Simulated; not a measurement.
# TbSn2Pt2, PBE0: a self-consistent calculation at fixed positions

Program: an electronic-structure code (development build), plane waves with its own PAW datasets. The cell is a known structure type with other elements put in, at an estimated volume. It was generated, and needn't be a real material.

## Input

Lengths are in Å, energies in eV and positions fractional. Keys for the starting density, mixing and convergence are left out.

```yaml
crystal:
  lattice:
    - [0.0, 4.287075, 0.0]
    - [4.287075, 0.0, 0.0]
    - [2.143537, 2.143537, -5.565266]
  atoms:
    - { symbol: Tb, position: [0.0, 0.0, 0.0] }
    - { symbol: Sn, position: [0.3963, 0.3963, 0.2074] }
    - { symbol: Sn, position: [0.6037, 0.6037, 0.7926] }
    - { symbol: Pt, position: [0.75, 0.25, 0.5] }
    - { symbol: Pt, position: [0.25, 0.75, 0.5] }
kpoints:
  mp_grid: { grid: [3, 3, 2], shift: [0, 0, 0] }
magnetization:
  spin_polarized: false
scf:
  occupations: { method: gaussian, width: 0.0313 }
hamiltonian:
  pseudopotentials: { kind: paw }
  xc: pbe0
basis:
  ecutwfc: 420
```

## Result

The hybrid ran on the mesh above. Its free energy and density were then corrected to a 5×5×3 mesh, by adding the change that a PBE run showed between the two meshes.

- Free energy: -47039.2249 eV per cell, -9407.8450 eV per atom (its zero depends on the PAW datasets)
- Valence electrons: 83
- Spin: not polarised

Electrons near each atom are the smooth valence density's integral over a sphere (radii in Å: Tb 1.40, Sn 1.40, Pt 1.40). The spheres may overlap, only waves up to 11 Å⁻¹ are summed, and the values aren't ionic charges.

| Atom | Electrons |
|---|---|
| Tb 1 | 16.64 |
| Sn 2 | 12.73 |
| Sn 3 | 12.73 |
| Pt 4 | 17.02 |
| Pt 5 | 17.02 |

Long-wave Fourier components of the smooth valence density, as its integral over the cell times exp(-iG·r), in electrons:

| h k l | d, Å | Re | Im |
|---|---|---|---|
| 0 0 1 | 5.565 | -8.81 | 0.00 |
| 0 1 0 | 4.001 | -2.16 | 0.00 |
| 0 1 1 | 4.001 | -2.17 | 0.00 |
| 1 0 0 | 4.001 | -2.17 | 0.00 |
| 1 0 1 | 4.001 | -2.17 | 0.00 |
| 1 1 1 | 3.031 | 5.94 | 0.00 |
| 1 -1 0 | 3.031 | 5.92 | 0.00 |
| 0 1 2 | 2.805 | 16.5 | 0.00 |
| 0 1 -1 | 2.805 | 16.5 | 0.00 |
| 1 0 2 | 2.805 | 16.5 | 0.00 |
| 1 0 -1 | 2.805 | 16.5 | 0.00 |
| 0 0 2 | 2.783 | 17.9 | 0.00 |
| 1 1 2 | 2.662 | 33.4 | 0.00 |
| 1 1 0 | 2.662 | 33.4 | 0.00 |

This state isn't known to be the ground state.
